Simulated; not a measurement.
# Ba2CoMoO6, r2SCANh: a self-consistent calculation at fixed positions

Program: an electronic-structure code (development build), plane waves with its own PAW datasets. The cell is a known structure type with other elements put in, at an estimated volume. It was generated, and needn't be a real material.

## Input

Lengths are in Å, energies in eV and positions fractional. Keys for the starting density, mixing and convergence are left out.

```yaml
crystal:
  lattice:
    - [0.0, 4.058432, 4.058432]
    - [4.058432, 0.0, 4.058432]
    - [4.058432, 4.058432, 0.0]
  atoms:
    - { symbol: Ba, position: [0.25, 0.25, 0.25] }
    - { symbol: Ba, position: [0.75, 0.75, 0.75] }
    - { symbol: Co, position: [0.5, 0.5, 0.5] }
    - { symbol: Mo, position: [0.0, 0.0, 0.0] }
    - { symbol: O, position: [0.7568, 0.2432, 0.2432] }
    - { symbol: O, position: [0.2432, 0.7568, 0.2432] }
    - { symbol: O, position: [0.2432, 0.7568, 0.7568] }
    - { symbol: O, position: [0.7568, 0.2432, 0.7568] }
    - { symbol: O, position: [0.2432, 0.2432, 0.7568] }
    - { symbol: O, position: [0.7568, 0.7568, 0.2432] }
kpoints:
  mp_grid: { grid: [2, 2, 2], shift: [0, 0, 0] }
magnetization:
  spin_polarized: false
scf:
  occupations: { method: fermi_dirac }
hamiltonian:
  pseudopotentials: { kind: paw }
  xc: r2scanh
basis:
  ecutwfc: 500
```

## Result

The hybrid ran on the mesh above. Its free energy and density were then corrected to a 4×4×4 mesh, by adding the change that an r2SCAN run showed between the two meshes.

- Free energy: -25444.6697 eV per cell, -2544.4670 eV per atom (its zero depends on the PAW datasets)
- Valence electrons: 87
- k-points at the start of the run: 3
- Spin: not polarised

Electrons near each atom are the smooth valence density's integral over a sphere (radii in Å: Ba 1.40, Co 1.39, Mo 1.40, O 0.95). The spheres may overlap, only waves up to 11 Å⁻¹ are summed, and the values aren't ionic charges.

| Atom | Electrons |
|---|---|
| Ba 1 | 7.40 |
| Ba 2 | 7.40 |
| Co 3 | 16.57 |
| Mo 4 | 13.24 |
| O 5 | 5.72 |
| O 6 | 5.72 |
| O 7 | 5.72 |
| O 8 | 5.72 |
| O 9 | 5.72 |
| O 10 | 5.72 |

Long-wave Fourier components of the smooth valence density, as its integral over the cell times exp(-iG·r), in electrons:

| h k l | d, Å | Re | Im |
|---|---|---|---|
| 0 0 1 | 4.686 | -2.91 | 0.00 |
| 0 1 0 | 4.686 | -2.91 | 0.00 |
| 1 0 0 | 4.686 | -2.91 | 0.00 |
| 1 1 1 | 4.686 | -2.91 | 0.00 |
| 0 1 1 | 4.058 | 23.4 | 0.00 |
| 1 0 1 | 4.058 | 23.4 | 0.00 |
| 1 1 0 | 4.058 | 23.4 | 0.00 |
| 0 1 -1 | 2.870 | 16.8 | 0.00 |
| 1 0 -1 | 2.870 | 16.8 | 0.00 |
| 1 1 2 | 2.870 | 16.8 | 0.00 |
| 1 2 1 | 2.870 | 16.8 | 0.00 |
| 1 -1 0 | 2.870 | 16.8 | 0.00 |
| 2 1 1 | 2.870 | 16.8 | 0.00 |
| 0 1 2 | 2.447 | -5.62 | 0.00 |

This state isn't known to be the ground state.
